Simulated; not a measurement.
# AgZn, PBE with spin-orbit coupling: a self-consistent calculation at fixed positions

Program: an electronic-structure code (development build), plane waves with its own PAW datasets. The cell matches entry 1509567 of the Crystallography Open Database, at 1.091 times its volume per atom.

## Input

Lengths are in Å, energies in eV and positions fractional. Keys for the starting density, mixing and convergence are left out.

```yaml
crystal:
  lattice:
    - [3.179462, 0.0, 0.0]
    - [0.0, 3.179462, 0.0]
    - [0.0, 0.0, 3.179462]
  atoms:
    - { symbol: Ag, position: [0.0, 0.0, 0.0] }
    - { symbol: Zn, position: [0.5, 0.5, 0.5] }
kpoints:
  mp_grid: { grid: [6, 6, 6], shift: [0.5, 0.5, 0.5] }
magnetization:
  noncollinear: true
  spin_orbit: true
scf:
  occupations: { method: methfessel_paxton, width: 0.1239 }
hamiltonian:
  pseudopotentials: { kind: paw_fr }
  xc: pbe
basis:
  ecutwfc: 420
```

## Result

- Free energy: -10912.1625 eV per cell, -5456.0813 eV per atom (its zero depends on the PAW datasets)
- Energy extrapolated to zero smearing: -10912.1620 eV per cell
- Valence electrons: 31
- k-points at the start of the run: 10
- Spin: spinor wavefunctions, with every site's spin moment under 0.01 μB

Electrons near each atom are the smooth valence density's integral over a sphere (radii in Å: Ag 1.40, Zn 1.40). The spheres may overlap, only waves up to 11 Å⁻¹ are summed, and the values aren't ionic charges.

| Atom | Electrons |
|---|---|
| Ag 1 | 18.13 |
| Zn 2 | 11.27 |

Long-wave Fourier components of the smooth valence density, as its integral over the cell times exp(-iG·r), in electrons:

| h k l | d, Å | Re | Im |
|---|---|---|---|
| 0 0 1 | 3.179 | 4.45 | 0.00 |
| 0 1 0 | 3.179 | 4.45 | 0.00 |
| 1 0 0 | 3.179 | 4.45 | 0.00 |
| 0 1 1 | 2.248 | 16.6 | 0.00 |
| 0 1 -1 | 2.248 | 16.6 | 0.00 |
| 1 0 1 | 2.248 | 16.6 | 0.00 |
| 1 0 -1 | 2.248 | 16.6 | 0.00 |
| 1 1 0 | 2.248 | 16.6 | 0.00 |
| 1 -1 0 | 2.248 | 16.6 | 0.00 |
| 1 1 1 | 1.836 | 1.43 | 0.00 |
| 1 1 -1 | 1.836 | 1.43 | 0.00 |
| 1 -1 1 | 1.836 | 1.43 | 0.00 |
| 1 -1 -1 | 1.836 | 1.43 | 0.00 |
| 0 0 2 | 1.590 | 10.9 | 0.00 |

This state isn't known to be the ground state.
